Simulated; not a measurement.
# Na2As2Sn2, PBE: a self-consistent calculation at fixed positions

Program: an electronic-structure code (development build), plane waves with its own PAW datasets. The cell is a known structure type with other elements put in, then strained and with its atoms displaced. It was generated, and needn't be a real material.

## Input

Lengths are in Å, energies in eV and positions fractional. Keys for the starting density, mixing and convergence are left out.

```yaml
crystal:
  lattice:
    - [3.766211, -0.010919, -0.028867]
    - [-1.892562, 3.320109, 0.102485]
    - [-0.090368, 0.318285, 11.883879]
  atoms:
    - { symbol: Na, position: [0.355014, 0.654783, 0.014261] }
    - { symbol: Na, position: [0.625413, 0.251899, 0.492552] }
    - { symbol: As, position: [0.356149, 0.727216, 0.667999] }
    - { symbol: As, position: [0.662331, 0.323805, 0.156037] }
    - { symbol: Sn, position: [0.040628, 0.084069, 0.266958] }
    - { symbol: Sn, position: [0.963669, 0.929105, 0.769568] }
kpoints:
  mp_grid: { grid: [6, 5, 2], shift: [0.5, 0.5, 0.0] }
magnetization:
  spin_polarized: false
scf:
  occupations: { method: fermi_dirac }
  lower_state_search: "off"
hamiltonian:
  pseudopotentials: { kind: paw }
  xc: pbe
basis:
  ecutwfc: 420
```

## Result

- Free energy: -24733.1569 eV per cell, -4122.1928 eV per atom (its zero depends on the PAW datasets)
- Energy extrapolated to zero smearing: -24733.1542 eV per cell
- Valence electrons: 76
- k-points at the start of the run: 30
- Spin: not polarised

Electrons near each atom are the smooth valence density's integral over a sphere (radii in Å: Na 1.40, As 1.40, Sn 1.40). The spheres may overlap, only waves up to 11 Å⁻¹ are summed, and the values aren't ionic charges.

| Atom | Electrons |
|---|---|
| Na 1 | 8.34 |
| Na 2 | 8.28 |
| As 3 | 14.47 |
| As 4 | 14.42 |
| Sn 5 | 12.46 |
| Sn 6 | 12.52 |

Long-wave Fourier components of the smooth valence density, as the integral over the cell of the density times exp(-iG·r), in electrons:

| h k l | d, Å | Re | Im |
|---|---|---|---|
| 0 0 1 | 11.870 | 1.13 | -0.62 |
| 0 0 2 | 5.935 | -19.1 | -19.1 |
| 0 0 3 | 3.957 | -0.42 | -5.39 |
| 0 1 0 | 3.311 | 5.41 | -0.79 |
| 1 -1 0 | 3.281 | -2.90 | 0.75 |
| 1 0 0 | 3.266 | -4.21 | -0.08 |
| 0 1 1 | 3.234 | -30.4 | 6.22 |
| 1 -1 -1 | 3.195 | 13.0 | 3.21 |
| 1 0 1 | 3.160 | 11.3 | -1.02 |
| 0 1 -1 | 3.146 | 19.0 | -0.30 |
| 1 0 -1 | 3.139 | -9.35 | -0.14 |
| 1 -1 1 | 3.131 | -6.22 | 0.85 |
| 0 0 4 | 2.968 | 15.0 | 7.56 |
| 0 1 2 | 2.959 | -13.3 | 7.14 |

This state isn't known to be the ground state.
